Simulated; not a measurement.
# SrGa4, r2SCAN: a self-consistent calculation at fixed positions

Program: an electronic-structure code (development build), plane waves with its own PAW datasets. The cell is strained, with displaced atoms. It was generated, and needn't be a real material.

## Input

Lengths are in Å, energies in eV and positions fractional. Keys for the starting density, mixing and convergence are left out.

```yaml
crystal:
  lattice:
    - [0.008142, 4.554674, 0.02859]
    - [4.508508, 0.008142, -0.002576]
    - [2.261433, 2.246919, -5.349413]
  atoms:
    - { symbol: Sr, position: [0.008328, 0.998124, 0.972187] }
    - { symbol: Ga, position: [0.743835, 0.237256, 0.539329] }
    - { symbol: Ga, position: [0.243079, 0.783279, 0.490179] }
    - { symbol: Ga, position: [0.358686, 0.376906, 0.23857] }
    - { symbol: Ga, position: [0.613131, 0.612549, 0.79079] }
kpoints:
  mp_grid: { grid: [4, 4, 4], shift: [0.0, 0.0, 0.5] }
magnetization:
  spin_polarized: false
scf:
  occupations: { method: gaussian, width: 0.2058 }
  lower_state_search: "off"
hamiltonian:
  pseudopotentials: { kind: paw }
  xc: r2scan
basis:
  ecutwfc: 500
```

## Result

- Free energy: -18718.2978 eV per cell, -3743.6596 eV per atom (its zero depends on the PAW datasets)
- Energy extrapolated to zero smearing: -18718.2883 eV per cell
- Valence electrons: 62
- k-points at the start of the run: 32
- Spin: not polarised

Electrons near each atom are the smooth valence density's integral over a sphere (radii in Å: Sr 1.40, Ga 1.40). The spheres may overlap, only waves up to 11 Å⁻¹ are summed, and the values aren't ionic charges.

| Atom | Electrons |
|---|---|
| Sr 1 | 8.01 |
| Ga 2 | 11.98 |
| Ga 3 | 11.96 |
| Ga 4 | 12.12 |
| Ga 5 | 12.15 |

Long-wave Fourier components of the smooth valence density, as the integral over the cell of the density times exp(-iG·r), in electrons:

| h k l | d, Å | Re | Im |
|---|---|---|---|
| 0 0 1 | 5.362 | -11.4 | 3.05 |
| 1 0 0 | 4.211 | -8.39 | -1.65 |
| 1 0 1 | 4.173 | -14.5 | 1.02 |
| 0 1 1 | 4.158 | -10.3 | 2.14 |
| 0 1 0 | 4.154 | -6.34 | -0.64 |
| 1 1 1 | 3.210 | 4.80 | 3.41 |
| 1 -1 0 | 3.198 | 5.09 | -1.25 |
| 1 0 -1 | 2.829 | 17.1 | 1.27 |
| 0 1 2 | 2.803 | 9.52 | 0.93 |
| 0 1 -1 | 2.800 | 8.50 | 0.36 |
| 1 0 2 | 2.795 | 16.7 | -0.26 |
| 1 1 0 | 2.764 | 21.9 | -0.51 |
| 1 -1 -1 | 2.759 | 22.8 | 2.71 |
| 1 1 2 | 2.744 | 25.6 | -2.62 |

This state isn't known to be the ground state.
